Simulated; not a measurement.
# O2VLi, PBE0: a self-consistent calculation at fixed positions

Program: an electronic-structure code (development build), plane waves with its own PAW datasets. The cell is a known structure type with other elements put in, at an estimated volume. It was generated, and needn't be a real material.

## Input

Lengths are in Å, energies in eV and positions fractional. Keys for the starting density, mixing and convergence are left out.

```yaml
crystal:
  lattice:
    - [1.43406829, 2.48387335, 0.0]
    - [-1.43406829, 2.48387335, 0.0]
    - [0.0, -1.65591557, 4.77275656]
  atoms:
    - { symbol: O, position: [0.2268, 0.2268, 0.6804] }
    - { symbol: O, position: [0.7732, 0.7732, 0.3196] }
    - { symbol: V, position: [0.0, 0.0, 0.0], spin: 2.0 }
    - { symbol: Li, position: [0.5, 0.5, 0.5] }
kpoints:
  mp_grid: { grid: [7, 7, 4], shift: [0, 0, 0] }
magnetization:
  spin_polarized: true
scf:
  occupations: { method: fermi_dirac, width: 0.1122 }
hamiltonian:
  pseudopotentials: { kind: paw }
  xc: pbe0
basis:
  ecutwfc: 420
```

## Result

- Free energy: -4251.7901 eV per cell, -1062.9475 eV per atom (its zero depends on the PAW datasets)
- Energy extrapolated to zero smearing: -4251.7901 eV per cell
- Valence electrons: 28
- k-points at the start of the run: 60
- Spin: collinear
- Total spin moment of the cell: about 0.0 μB

Electrons near each atom are the smooth valence density's integral over a sphere (radii in Å: O 0.95, V 1.40, Li 1.40). The spheres may overlap, only waves up to 11 Å⁻¹ are summed, and the values aren't ionic charges. The spin moments are the program's own, from other spheres that don't overlap.

| Atom | Electrons | Spin moment, μB |
|---|---|---|
| O 1 | 5.66 | 0.03 |
| O 2 | 5.66 | 0.03 |
| V 3 | 11.99 | -0.04 |
| Li 4 | 5.34 | 0.00 |

Long-wave Fourier components of the smooth valence density, as its integral over the cell times exp(-iG·r), in electrons:

| h k l | d, Å | Re | Im |
|---|---|---|---|
| 0 0 1 | 4.773 | 3.44 | 0.00 |
| 1 0 0 | 2.447 | 6.36 | 0.00 |
| 0 1 0 | 2.447 | 6.36 | 0.00 |
| 1 1 -1 | 2.447 | 6.36 | 0.00 |
| 0 0 2 | 2.386 | 3.66 | 0.00 |
| 1 0 -1 | 2.347 | 1.39 | 0.00 |
| 0 1 -1 | 2.347 | 1.39 | 0.00 |
| 1 1 0 | 2.347 | 1.35 | 0.00 |
| 1 0 1 | 2.041 | 12.5 | 0.00 |
| 0 1 1 | 2.041 | 12.5 | 0.00 |
| 1 1 -2 | 2.041 | 12.6 | 0.00 |
| 0 1 -2 | 1.876 | 7.46 | 0.00 |
| 1 0 -2 | 1.876 | 7.46 | 0.00 |
| 1 1 1 | 1.876 | 7.33 | 0.00 |

A later search on this cell and these settings reached a state 103 meV per atom lower, so the state above isn't the ground state. A hybrid can settle in a wrong state on a partly filled d or f shell, so these values are doubtful.
